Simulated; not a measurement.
# Ba2N6MnRe, r2SCAN: a self-consistent calculation at fixed positions

Program: an electronic-structure code (development build), plane waves with its own PAW datasets. The cell is a known structure type with other elements put in, at an estimated volume. It was generated, and needn't be a real material.

## Input

Lengths are in Å, energies in eV and positions fractional. Keys for the starting density, mixing and convergence are left out.

```yaml
crystal:
  lattice:
    - [0.0, 4.13062, 4.13062]
    - [4.13062, 0.0, 4.13062]
    - [4.13062, 4.13062, 0.0]
  atoms:
    - { symbol: Ba, position: [0.25, 0.25, 0.25] }
    - { symbol: Ba, position: [0.75, 0.75, 0.75] }
    - { symbol: "N", position: [0.75, 0.25, 0.25] }
    - { symbol: "N", position: [0.25, 0.75, 0.25] }
    - { symbol: "N", position: [0.25, 0.75, 0.75] }
    - { symbol: "N", position: [0.75, 0.25, 0.75] }
    - { symbol: "N", position: [0.25, 0.25, 0.75] }
    - { symbol: "N", position: [0.75, 0.75, 0.25] }
    - { symbol: Mn, position: [0.0, 0.0, 0.0] }
    - { symbol: Re, position: [0.5, 0.5, 0.5] }
kpoints:
  mp_grid: { grid: [4, 4, 4], shift: [0.0, 0.0, 0.0] }
magnetization:
  spin_polarized: false
scf:
  occupations: { method: fermi_dirac }
  lower_state_search: "off"
hamiltonian:
  pseudopotentials: { kind: paw }
  xc: r2scan
basis:
  ecutwfc: 500
```

## Result

- Free energy: -29022.5064 eV per cell, -2902.2506 eV per atom (its zero depends on the PAW datasets)
- Energy extrapolated to zero smearing: -29022.3703 eV per cell
- Valence electrons: 80
- k-points at the start of the run: 8
- Spin: not polarised

Electrons near each atom are the smooth valence density's integral over a sphere (radii in Å: Ba 1.40, N 1.02, Mn 1.40, Re 1.40). The spheres may overlap, only waves up to 11 Å⁻¹ are summed, and the values aren't ionic charges.

| Atom | Electrons |
|---|---|
| Ba 1 | 7.41 |
| Ba 2 | 7.41 |
| N 3 | 4.71 |
| N 4 | 4.71 |
| N 5 | 4.71 |
| N 6 | 4.71 |
| N 7 | 4.71 |
| N 8 | 4.71 |
| Mn 9 | 14.87 |
| Re 10 | 13.89 |

Long-wave Fourier components of the smooth valence density, as its integral over the cell times exp(-iG·r), in electrons:

| h k l | d, Å | Re | Im |
|---|---|---|---|
| 0 0 1 | 4.770 | 1.25 | 0.00 |
| 0 1 0 | 4.770 | 1.25 | 0.00 |
| 1 0 0 | 4.770 | 1.25 | 0.00 |
| 1 1 1 | 4.770 | 1.25 | 0.00 |
| 0 1 1 | 4.131 | 19.8 | 0.00 |
| 1 0 1 | 4.131 | 19.8 | 0.00 |
| 1 1 0 | 4.131 | 19.8 | 0.00 |
| 0 1 -1 | 2.921 | 17.7 | 0.00 |
| 1 0 -1 | 2.921 | 17.7 | 0.00 |
| 1 1 2 | 2.921 | 17.7 | 0.00 |
| 1 2 1 | 2.921 | 17.7 | 0.00 |
| 1 -1 0 | 2.921 | 17.7 | 0.00 |
| 2 1 1 | 2.921 | 17.7 | 0.00 |
| 0 1 2 | 2.491 | 2.61 | 0.00 |

This state isn't known to be the ground state.
